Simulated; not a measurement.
# Rb, BLYP: a self-consistent calculation at fixed positions

Program: an electronic-structure code (development build), plane waves with its own PAW datasets. The cell is a known structure type with other elements put in, then strained and with its atoms displaced. It was generated, and needn't be a real material.

## Input

Lengths are in Å, energies in eV and positions fractional. Keys for the starting density, mixing and convergence are left out.

```yaml
crystal:
  lattice:
    - [-2.801514, 2.742265, 2.809685]
    - [2.772097, -2.737712, 2.775716]
    - [2.8163, 2.752498, -2.805133]
  atoms:
    - { symbol: Rb, position: [0.015278, 0.02469, 0.050016] }
kpoints:
  mp_grid: { grid: [5, 5, 5], shift: [0.0, 0.0, 0.0] }
magnetization:
  spin_polarized: false
scf:
  occupations: { method: tetrahedron }
  lower_state_search: "off"
hamiltonian:
  pseudopotentials: { kind: paw }
  xc: blyp
basis:
  ecutwfc: 420
```

## Result

- Free energy: -3279.6443 eV per cell, -3279.6443 eV per atom (its zero depends on the PAW datasets)
- Valence electrons: 9
- k-points at the start of the run: 63
- Spin: not polarised

Electrons near each atom are the smooth valence density's integral over a sphere (radii in Å: Rb 1.40). The spheres may overlap, only waves up to 11 Å⁻¹ are summed, and the values aren't ionic charges.

| Atom | Electrons |
|---|---|
| Rb 1 | 7.42 |

Long-wave Fourier components of the smooth valence density, as its integral over the cell times exp(-iG·r), in electrons:

| h k l | d, Å | Re | Im |
|---|---|---|---|
| 1 0 -1 | 3.971 | 5.36 | 1.19 |
| 0 1 0 | 3.930 | 5.38 | -0.84 |
| 0 0 1 | 3.929 | 5.18 | -1.68 |
| 1 0 0 | 3.920 | 5.41 | -0.52 |
| 0 1 -1 | 3.914 | 5.36 | 0.86 |
| 1 -1 0 | 3.908 | 5.41 | 0.32 |
| 1 -1 -1 | 2.794 | 3.52 | 1.38 |
| 1 1 -1 | 2.793 | 3.78 | 0.24 |
| 1 -1 1 | 2.747 | 3.57 | -0.93 |
| 1 0 -2 | 2.286 | 2.26 | 1.33 |
| 1 1 -2 | 2.283 | 2.43 | 0.96 |
| 2 0 -1 | 2.281 | 2.59 | 0.32 |
| 2 -1 -1 | 2.279 | 2.51 | 0.71 |
| 0 1 1 | 2.272 | 2.31 | -1.17 |

This state isn't known to be the ground state.
